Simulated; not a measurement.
# La2FeAs2O2, PBEsol +U: a self-consistent calculation at fixed positions

Program: an electronic-structure code (development build), plane waves with its own PAW datasets. The cell is a crystal's, with a point defect. It was generated, and needn't be a real material.

## Input

Lengths are in Å, energies in eV and positions fractional. Keys for the starting density, mixing and convergence are left out.

```yaml
crystal:
  lattice:
    - [4.156208, 0.096402, -0.039987]
    - [0.096402, 4.128732, -0.132387]
    - [-0.086616, -0.286764, 8.944085]
  atoms:
    - { symbol: La, position: [0.222006, 0.254179, 0.142155] }
    - { symbol: La, position: [0.739026, 0.736335, 0.841344] }
    - { symbol: Fe, position: [0.738681, 0.236843, 0.509842] }
    - { symbol: As, position: [0.301109, 0.242142, 0.648404] }
    - { symbol: As, position: [0.759292, 0.729416, 0.34132] }
    - { symbol: O, position: [0.716232, 0.243701, 0.003507] }
    - { symbol: O, position: [0.27663, 0.706896, 0.991287] }
kpoints:
  mp_grid: { grid: [4, 5, 2], shift: [0.0, 0.5, 0.5] }
magnetization:
  spin_polarized: true
scf:
  occupations: { method: cold, width: 0.0328 }
hamiltonian:
  pseudopotentials: { kind: paw }
  xc: pbesol
  hubbard:
    projectors: all-electron-ortho-atomic
    sites: [{ species: Fe, l: d, u_eff: 1.14 }]
    double_counting: amf
basis:
  ecutwfc: 420
```

## Result

- Free energy: -27525.7246 eV per cell, -3932.2464 eV per atom (its zero depends on the PAW datasets)
- Energy extrapolated to zero smearing: -27525.7248 eV per cell
- Valence electrons: 80
- k-points at the start of the run: 20
- Spin: collinear
- Total spin moment of the cell: about 2.7 μB

Electrons near each atom are the smooth valence density's integral over a sphere (radii in Å: La 1.40, Fe 1.40, As 1.40, O 0.95). The spheres may overlap, only waves up to 11 Å⁻¹ are summed, and the values aren't ionic charges. The spin moments are the program's own, from other spheres that don't overlap.

| Atom | Electrons | Spin moment, μB |
|---|---|---|
| La 1 | 8.19 | 0.01 |
| La 2 | 8.17 | 0.01 |
| Fe 3 | 15.46 | 2.40 |
| As 4 | 14.09 | -0.02 |
| As 5 | 13.92 | -0.03 |
| O 6 | 5.61 | -0.01 |
| O 7 | 5.60 | 0.01 |

Eigenvalues of the Hubbard occupation matrices (spin up; spin down):

- Fe 3 3d: 0.85 0.88 0.94 0.97 0.98; 0.18 0.28 0.31 0.62 0.64

Long-wave Fourier components of the smooth valence density, as its integral over the cell times exp(-iG·r), in electrons:

| h k l | d, Å | Re | Im |
|---|---|---|---|
| 0 0 1 | 8.929 | -8.55 | 1.18 |
| 0 0 2 | 4.465 | 11.5 | -2.32 |
| 1 0 0 | 4.152 | -5.41 | 13.7 |
| 0 1 0 | 4.119 | -1.77 | -13.3 |
| 0 1 -1 | 3.834 | -12.3 | 11.2 |
| 1 0 -1 | 3.790 | -7.80 | -8.11 |
| 1 0 1 | 3.741 | 10.2 | -17.4 |
| 0 1 1 | 3.653 | 8.19 | 13.8 |
| 0 1 -2 | 3.128 | 30.0 | -11.5 |
| 1 0 -2 | 3.067 | 22.3 | 6.37 |
| 1 0 2 | 3.015 | -25.7 | 11.8 |
| 1 1 0 | 2.993 | -7.40 | 4.14 |
| 0 0 3 | 2.976 | 9.69 | 3.26 |
| 0 1 2 | 2.936 | -27.3 | -15.2 |

This state isn't known to be the ground state.
